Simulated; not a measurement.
# SrGe2Cd2, r2SCAN with spin-orbit coupling: a self-consistent calculation at fixed positions

Program: an electronic-structure code (development build), plane waves with its own PAW datasets. The cell is strained, with displaced atoms. It was generated, and needn't be a real material.

## Input

Lengths are in Å, energies in eV and positions fractional. Keys for the starting density, mixing and convergence are left out.

```yaml
crystal:
  lattice:
    - [-0.010331, 4.718017, -0.073002]
    - [4.39102, -0.010331, -0.028414]
    - [2.226579, 2.446936, -6.067568]
  atoms:
    - { symbol: Sr, position: [0.081659, 0.957583, 0.008201] }
    - { symbol: Ge, position: [0.448766, 0.437543, 0.205502] }
    - { symbol: Ge, position: [0.667518, 0.669884, 0.777707] }
    - { symbol: Cd, position: [0.738868, 0.350273, 0.471788] }
    - { symbol: Cd, position: [0.224997, 0.709067, 0.524736] }
kpoints:
  mp_grid: { grid: [4, 5, 3], shift: [0.5, 0.0, 0.5] }
magnetization:
  noncollinear: true
  spin_orbit: true
scf:
  occupations: { method: fermi_dirac, width: 0.047 }
hamiltonian:
  pseudopotentials: { kind: paw_fr }
  xc: r2scan
basis:
  ecutwfc: 500
```

## Result

- Free energy: -28672.3640 eV per cell, -5734.4728 eV per atom (its zero depends on the PAW datasets)
- Energy extrapolated to zero smearing: -28672.3539 eV per cell
- Valence electrons: 78
- k-points at the start of the run: 30
- Spin: spinor wavefunctions, with every site's spin moment under 0.01 μB

Electrons near each atom are the smooth valence density's integral over a sphere (radii in Å: Sr 1.40, Ge 1.40, Cd 1.40). The spheres may overlap, only waves up to 11 Å⁻¹ are summed, and the values aren't ionic charges.

| Atom | Electrons |
|---|---|
| Sr 1 | 8.03 |
| Ge 2 | 12.96 |
| Ge 3 | 12.96 |
| Cd 4 | 18.80 |
| Cd 5 | 18.82 |

Long-wave Fourier components of the smooth valence density, as its integral over the cell times exp(-iG·r), in electrons:

| h k l | d, Å | Re | Im |
|---|---|---|---|
| 0 0 1 | 6.014 | -21.8 | -0.50 |
| 1 0 1 | 4.438 | -8.00 | 2.62 |
| 1 0 0 | 4.345 | -9.65 | 3.33 |
| 0 1 1 | 4.141 | -3.06 | 5.05 |
| 0 1 0 | 4.108 | -23.3 | 9.77 |
| 1 -1 0 | 3.221 | -1.22 | -11.7 |
| 1 1 1 | 3.206 | -6.00 | -11.9 |
| 1 0 2 | 3.103 | 4.14 | -5.95 |
| 1 0 -1 | 3.009 | 6.45 | -6.15 |
| 0 0 2 | 3.007 | 12.5 | -1.78 |
| 0 1 2 | 2.979 | 8.71 | -0.44 |
| 0 1 -1 | 2.942 | 27.8 | -5.10 |
| 1 1 2 | 2.865 | 34.4 | -5.93 |
| 1 -1 1 | 2.854 | 27.2 | 3.62 |

This state isn't known to be the ground state.
